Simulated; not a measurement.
# Ag3Hg2S4, PBE: a self-consistent calculation at fixed positions

Program: an electronic-structure code (development build), plane waves with its own PAW datasets. The cell is a crystal's, with a point defect. It was generated, and needn't be a real material.

## Input

Lengths are in Å, energies in eV and positions fractional. Keys for the starting density, mixing and convergence are left out.

```yaml
crystal:
  lattice:
    - [4.032554, -0.004205, -0.013238]
    - [-0.008333, 7.971056, -0.014285]
    - [-1.95466, -0.009207, 6.266098]
  atoms:
    - { symbol: Ag, position: [0.614707, 0.157642, 0.390568] }
    - { symbol: Ag, position: [0.345926, 0.648744, 0.080918] }
    - { symbol: Ag, position: [0.633956, 0.35075, 0.892294] }
    - { symbol: Hg, position: [0.998604, 0.006322, 0.998676] }
    - { symbol: Hg, position: [0.016189, 0.497864, 0.50026] }
    - { symbol: S, position: [0.188816, 0.371732, 0.228617] }
    - { symbol: S, position: [0.773462, 0.879942, 0.271174] }
    - { symbol: S, position: [0.807928, 0.628127, 0.765636] }
    - { symbol: S, position: [0.214807, 0.123778, 0.733068] }
kpoints:
  mp_grid: { grid: [5, 3, 3], shift: [0.0, 0.0, 0.5] }
magnetization:
  spin_polarized: false
scf:
  occupations: { method: fermi_dirac }
  lower_state_search: "off"
hamiltonian:
  pseudopotentials: { kind: paw }
  xc: pbe
basis:
  ecutwfc: 420
```

## Result

- Free energy: -54006.5147 eV per cell, -6000.7239 eV per atom (its zero depends on the PAW datasets)
- Energy extrapolated to zero smearing: -54006.4209 eV per cell
- Valence electrons: 121
- k-points at the start of the run: 23
- Spin: not polarised

Electrons near each atom are the smooth valence density's integral over a sphere (radii in Å: Ag 1.40, Hg 1.40, S 1.32). The spheres may overlap, only waves up to 11 Å⁻¹ are summed, and the values aren't ionic charges.

| Atom | Electrons |
|---|---|
| Ag 1 | 17.99 |
| Ag 2 | 17.99 |
| Ag 3 | 18.02 |
| Hg 4 | 18.60 |
| Hg 5 | 18.66 |
| S 6 | 5.40 |
| S 7 | 5.23 |
| S 8 | 5.28 |
| S 9 | 5.26 |

Long-wave Fourier components of the smooth valence density, as its integral over the cell times exp(-iG·r), in electrons:

| h k l | d, Å | Re | Im |
|---|---|---|---|
| 0 1 0 | 7.971 | -11.0 | -15.9 |
| 0 0 1 | 6.260 | 15.0 | -8.19 |
| 0 1 -1 | 4.932 | 3.20 | 17.8 |
| 0 1 1 | 4.915 | 14.5 | 4.03 |
| 0 2 0 | 3.986 | 15.2 | -14.3 |
| 1 0 0 | 3.846 | 4.39 | 7.14 |
| 1 0 -1 | 3.831 | 0.03 | -13.3 |
| 1 -1 0 | 3.468 | -12.8 | -1.61 |
| 1 1 0 | 3.459 | 20.1 | 16.0 |
| 1 -1 -1 | 3.454 | 9.38 | -6.33 |
| 1 1 -1 | 3.452 | 32.7 | -11.6 |
| 0 2 -1 | 3.367 | 7.52 | 4.11 |
| 0 2 1 | 3.356 | -12.6 | 9.73 |
| 0 0 2 | 3.130 | 27.0 | 14.5 |

This state isn't known to be the ground state.
